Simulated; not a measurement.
# MnSb2N6, PBE with spin-orbit coupling: a self-consistent calculation at fixed positions

Program: an electronic-structure code (development build), plane waves with its own PAW datasets. The cell is a known structure type with other elements put in, at an estimated volume. It was generated, and needn't be a real material.

## Input

Lengths are in Å, energies in eV and positions fractional. Keys for the starting density, mixing and convergence are left out.

```yaml
crystal:
  lattice:
    - [5.128913, 0.0, 0.0]
    - [-2.564452, 4.441767, 0.0]
    - [0.0, 0.0, 4.593285]
  atoms:
    - { symbol: Mn, position: [0.0, 0.0, 0.0] }
    - { symbol: Sb, position: [0.33333, 0.66667, 0.5] }
    - { symbol: Sb, position: [0.66667, 0.33333, 0.5] }
    - { symbol: "N", position: [0.3565, 0.0, 0.2677] }
    - { symbol: "N", position: [0.0, 0.3565, 0.2677] }
    - { symbol: "N", position: [0.6435, 0.6435, 0.2677] }
    - { symbol: "N", position: [0.0, 0.6435, 0.7323] }
    - { symbol: "N", position: [0.6435, 0.0, 0.7323] }
    - { symbol: "N", position: [0.3565, 0.3565, 0.7323] }
kpoints:
  mp_grid: { grid: [4, 4, 4], shift: [0.0, 0.0, 0.5] }
magnetization:
  noncollinear: true
  spin_orbit: true
scf:
  occupations: { method: fermi_dirac }
hamiltonian:
  pseudopotentials: { kind: paw_fr }
  xc: pbe
basis:
  ecutwfc: 420
```

## Result

- Free energy: -19161.8886 eV per cell, -2129.0987 eV per atom (its zero depends on the PAW datasets)
- Energy extrapolated to zero smearing: -19161.7354 eV per cell
- Valence electrons: 75
- k-points at the start of the run: 10
- Spin: spinor wavefunctions, with every site's spin moment under 0.01 μB

Electrons near each atom are the smooth valence density's integral over a sphere (radii in Å: Mn 1.40, Sb 1.40, N 1.02). The spheres may overlap, only waves up to 11 Å⁻¹ are summed, and the values aren't ionic charges.

| Atom | Electrons |
|---|---|
| Mn 1 | 14.20 |
| Sb 2 | 14.50 |
| Sb 3 | 14.50 |
| N 4 | 4.88 |
| N 5 | 4.88 |
| N 6 | 4.88 |
| N 7 | 4.88 |
| N 8 | 4.88 |
| N 9 | 4.88 |

Long-wave Fourier components of the smooth valence density, as its integral over the cell times exp(-iG·r), in electrons:

| h k l | d, Å | Re | Im |
|---|---|---|---|
| 0 0 1 | 4.593 | -13.2 | 0.00 |
| 0 1 0 | 4.442 | -0.95 | 0.00 |
| 1 0 0 | 4.442 | -0.95 | 0.00 |
| 1 -1 0 | 4.442 | -0.95 | 0.00 |
| 0 1 1 | 3.193 | 20.0 | 0.00 |
| 0 1 -1 | 3.193 | 20.0 | 0.00 |
| 1 0 1 | 3.193 | 20.0 | 0.00 |
| 1 0 -1 | 3.193 | 20.0 | 0.00 |
| 1 -1 1 | 3.193 | 20.0 | 0.00 |
| 1 -1 -1 | 3.193 | 20.0 | 0.00 |
| 1 1 0 | 2.564 | 16.0 | 0.00 |
| 1 -2 0 | 2.564 | 16.0 | 0.00 |
| 2 -1 0 | 2.564 | 16.0 | 0.00 |
| 0 0 2 | 2.297 | 7.37 | 0.00 |

A later search on this cell and these settings reached a state 141 meV per atom lower, so the state above isn't the ground state.
